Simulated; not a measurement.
# FeGd3C4H, PBE: a self-consistent calculation at fixed positions

Program: an electronic-structure code (development build), plane waves with its own PAW datasets. The cell is a crystal's, with a point defect. It was generated, and needn't be a real material.

## Input

Lengths are in Å, energies in eV and positions fractional. Keys for the starting density, mixing and convergence are left out.

```yaml
crystal:
  lattice:
    - [0.048043, 4.764044, 0.113961]
    - [3.821193, 0.036938, 0.00878]
    - [1.918857, 2.243196, -6.560435]
  symmetry: { detect: false, time_reversal: true }
  atoms:
    - { symbol: Fe, position: [0.992443, 0.490117, 0.974638], spin: 4.0 }
    - { symbol: Gd, position: [0.493232, 0.009999, 0.00389], spin: 7.0 }
    - { symbol: Gd, position: [0.807027, 0.790259, 0.346389], spin: 7.0 }
    - { symbol: Gd, position: [0.204676, 0.144063, 0.628879], spin: 7.0 }
    - { symbol: C, position: [0.495132, 0.673619, 0.751104] }
    - { symbol: C, position: [0.79755, 0.660901, 0.746215] }
    - { symbol: C, position: [0.574959, 0.395239, 0.236678] }
    - { symbol: C, position: [0.246837, 0.400764, 0.266049] }
    - { symbol: H, position: [0.682762, 0.249949, 0.578332] }
kpoints:
  mp_grid: { grid: [4, 5, 3], shift: [0.5, 0.0, 0.5] }
magnetization:
  spin_polarized: true
scf:
  occupations: { method: fermi_dirac }
  lower_state_search: standard
hamiltonian:
  pseudopotentials: { kind: paw }
  xc: pbe
basis:
  ecutwfc: 420
```

## Result

- Free energy: -33496.2100 eV per cell, -3721.8011 eV per atom (its zero depends on the PAW datasets)
- Energy extrapolated to zero smearing: -33496.1179 eV per cell
- Valence electrons: 87
- k-points at the start of the run: 30
- Spin: collinear
- Total spin moment of the cell: about 18.9 μB

Electrons near each atom are the smooth valence density's integral over a sphere (radii in Å: Fe 1.40, Gd 1.40, C 1.06, H 0.66). The spheres may overlap, only waves up to 11 Å⁻¹ are summed, and the values aren't ionic charges. The spin moments are the program's own, from other spheres that don't overlap.

| Atom | Electrons | Spin moment, μB |
|---|---|---|
| Fe 1 | 15.62 | -2.01 |
| Gd 2 | 15.90 | 6.87 |
| Gd 3 | 15.89 | 6.74 |
| Gd 4 | 15.89 | 6.73 |
| C 5 | 4.00 | -0.02 |
| C 6 | 4.01 | -0.01 |
| C 7 | 3.96 | -0.04 |
| C 8 | 3.82 | -0.04 |
| H 9 | 0.64 | -0.04 |

Long-wave Fourier components of the smooth valence density, as its integral over the cell times exp(-iG·r), in electrons:

| h k l | d, Å | Re | Im |
|---|---|---|---|
| 0 0 1 | 6.616 | 9.61 | 0.89 |
| 1 0 0 | 4.548 | 3.27 | 1.79 |
| 1 0 1 | 4.412 | 9.33 | 3.08 |
| 0 1 0 | 3.675 | 2.78 | 1.35 |
| 0 1 1 | 3.667 | 1.70 | 1.53 |
| 1 0 -1 | 3.315 | -16.3 | -0.27 |
| 0 0 2 | 3.308 | 8.39 | 1.88 |
| 1 0 2 | 3.161 | -16.4 | 1.84 |
| 1 1 1 | 3.008 | 3.43 | 0.36 |
| 1 -1 0 | 2.951 | 2.38 | -5.99 |
| 0 1 -1 | 2.893 | -14.0 | -2.60 |
| 0 1 2 | 2.882 | -13.1 | -14.0 |
| 1 1 0 | 2.773 | -33.7 | -3.40 |
| 1 -1 -1 | 2.722 | -32.4 | 5.10 |

This state isn't known to be the ground state.
